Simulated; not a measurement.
# Cu8Si4Sb, PBE: a self-consistent calculation at fixed positions

Program: an electronic-structure code (development build), plane waves with its own PAW datasets. The cell is a crystal's, with a point defect. It was generated, and needn't be a real material.

## Input

Lengths are in Å, energies in eV and positions fractional. Keys for the starting density, mixing and convergence are left out.

```yaml
crystal:
  lattice:
    - [0.023881, -0.089087, 3.705607]
    - [4.850222, -5.065823, 2.001252]
    - [4.648822, 4.888303, -1.93849]
  atoms:
    - { symbol: Cu, position: [0.403539, 0.810416, 0.657574] }
    - { symbol: Si, position: [0.219991, 0.339532, 0.813446] }
    - { symbol: Si, position: [0.565977, 0.185112, 0.335554] }
    - { symbol: Si, position: [0.760242, 0.655269, 0.199902] }
    - { symbol: Cu, position: [0.678379, 0.541998, 0.901109] }
    - { symbol: Cu, position: [0.203349, 0.111621, 0.543421] }
    - { symbol: Cu, position: [0.352458, 0.427061, 0.113074] }
    - { symbol: Cu, position: [0.795807, 0.880894, 0.446813] }
    - { symbol: Si, position: [0.367997, 0.647057, 0.389787] }
    - { symbol: Cu, position: [0.014614, 0.609599, 0.635843] }
    - { symbol: Cu, position: [0.620051, 0.345534, 0.62691] }
    - { symbol: Cu, position: [0.00574, 0.384814, 0.356991] }
    - { symbol: Sb, position: [0.987139, 0.990846, 0.999354] }
kpoints:
  mp_grid: { grid: [5, 3, 3], shift: [0.5, 0.5, 0.0] }
magnetization:
  spin_polarized: false
scf:
  occupations: { method: fermi_dirac }
  lower_state_search: "off"
hamiltonian:
  pseudopotentials: { kind: paw }
  xc: pbe
basis:
  ecutwfc: 420
```

## Result

- Free energy: -62023.2417 eV per cell, -4771.0186 eV per atom (its zero depends on the PAW datasets)
- Energy extrapolated to zero smearing: -62023.1699 eV per cell
- Valence electrons: 183
- k-points at the start of the run: 23
- Spin: not polarised

Electrons near each atom are the smooth valence density's integral over a sphere (radii in Å: Cu 1.40, Si 1.40, Sb 1.40). The spheres may overlap, only waves up to 11 Å⁻¹ are summed, and the values aren't ionic charges.

| Atom | Electrons |
|---|---|
| Cu 1 | 19.17 |
| Si 2 | 4.12 |
| Si 3 | 3.94 |
| Si 4 | 4.26 |
| Cu 5 | 19.24 |
| Cu 6 | 19.13 |
| Cu 7 | 19.32 |
| Cu 8 | 19.28 |
| Si 9 | 4.30 |
| Cu 10 | 19.22 |
| Cu 11 | 19.43 |
| Cu 12 | 19.41 |
| Sb 13 | 12.84 |

Long-wave Fourier components of the smooth valence density, as its integral over the cell times exp(-iG·r), in electrons:

| h k l | d, Å | Re | Im |
|---|---|---|---|
| 0 1 0 | 6.963 | -28.2 | -0.93 |
| 0 0 1 | 6.716 | -39.8 | 20.2 |
| 0 1 -1 | 4.926 | -0.24 | 0.20 |
| 0 1 1 | 4.747 | -35.4 | -2.75 |
| 1 1 -1 | 3.521 | 5.29 | -8.94 |
| 0 2 0 | 3.482 | 21.5 | 28.3 |
| 1 1 0 | 3.463 | -3.15 | -8.46 |
| 1 0 -1 | 3.436 | -10.1 | 17.3 |
| 1 0 0 | 3.413 | 7.49 | 1.71 |
| 0 0 2 | 3.358 | 27.3 | -25.7 |
| 0 2 -1 | 3.139 | 8.66 | -0.13 |
| 0 1 -2 | 3.069 | 23.9 | -7.13 |
| 0 2 1 | 3.045 | 50.7 | -18.6 |
| 0 1 2 | 2.982 | 21.9 | 0.87 |

This state isn't known to be the ground state.
